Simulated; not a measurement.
# Ni2Y2Bi4, r2SCAN: a self-consistent calculation at fixed positions

Program: an electronic-structure code (development build), plane waves with its own PAW datasets. The cell is a known structure type with other elements put in, then strained and with its atoms displaced. It was generated, and needn't be a real material.

## Input

Lengths are in Å, energies in eV and positions fractional. Keys for the starting density, mixing and convergence are left out.

```yaml
crystal:
  lattice:
    - [4.42886, 0.034214, -0.062506]
    - [2.173121, -5.472382, -0.030518]
    - [0.10574, 0.00103, -7.722159]
  atoms:
    - { symbol: Ni, position: [0.778409, 0.40297, 0.742962] }
    - { symbol: Ni, position: [0.213083, 0.59935, 0.24567] }
    - { symbol: "Y", position: [0.090463, 0.891757, 0.739746] }
    - { symbol: "Y", position: [0.942165, 0.121568, 0.248554] }
    - { symbol: Bi, position: [0.341327, 0.290897, 0.941418] }
    - { symbol: Bi, position: [0.656492, 0.709782, 0.461246] }
    - { symbol: Bi, position: [0.620654, 0.710425, 0.035512] }
    - { symbol: Bi, position: [0.341806, 0.295402, 0.550834] }
kpoints:
  mp_grid: { grid: [4, 4, 3], shift: [0.0, 0.0, 0.0] }
magnetization:
  spin_polarized: false
scf:
  occupations: { method: fermi_dirac }
  lower_state_search: "off"
hamiltonian:
  pseudopotentials: { kind: paw }
  xc: r2scan
basis:
  ecutwfc: 500
```

## Result

- Free energy: -69055.6997 eV per cell, -8631.9625 eV per atom (its zero depends on the PAW datasets)
- Energy extrapolated to zero smearing: -69055.5951 eV per cell
- Valence electrons: 118
- k-points at the start of the run: 26
- Spin: not polarised

Electrons near each atom are the smooth valence density's integral over a sphere (radii in Å: Ni 1.38, Y 1.40, Bi 1.40). The spheres may overlap, only waves up to 11 Å⁻¹ are summed, and the values aren't ionic charges.

| Atom | Electrons |
|---|---|
| Ni 1 | 17.67 |
| Ni 2 | 17.53 |
| Y 3 | 8.84 |
| Y 4 | 8.76 |
| Bi 5 | 12.97 |
| Bi 6 | 12.97 |
| Bi 7 | 12.97 |
| Bi 8 | 12.99 |

Long-wave Fourier components of the smooth valence density, as its integral over the cell times exp(-iG·r), in electrons:

| h k l | d, Å | Re | Im |
|---|---|---|---|
| 0 0 1 | 7.720 | -0.98 | 2.81 |
| 0 1 0 | 5.489 | -26.7 | -0.15 |
| 0 1 1 | 4.474 | 20.7 | 0.06 |
| 0 1 -1 | 4.473 | -20.2 | 0.86 |
| 1 0 0 | 4.128 | -5.92 | -2.80 |
| 1 1 0 | 4.084 | 0.02 | -2.98 |
| 0 0 2 | 3.860 | -10.3 | -2.04 |
| 1 0 1 | 3.680 | -16.5 | -4.07 |
| 1 1 1 | 3.649 | 16.8 | -1.31 |
| 1 0 -1 | 3.602 | 12.9 | 0.06 |
| 1 1 -1 | 3.572 | -14.7 | 0.06 |
| 0 1 2 | 3.158 | 7.99 | 3.12 |
| 0 1 -2 | 3.157 | 7.04 | 1.32 |
| 1 0 2 | 2.857 | -29.0 | 0.31 |

This state isn't known to be the ground state.
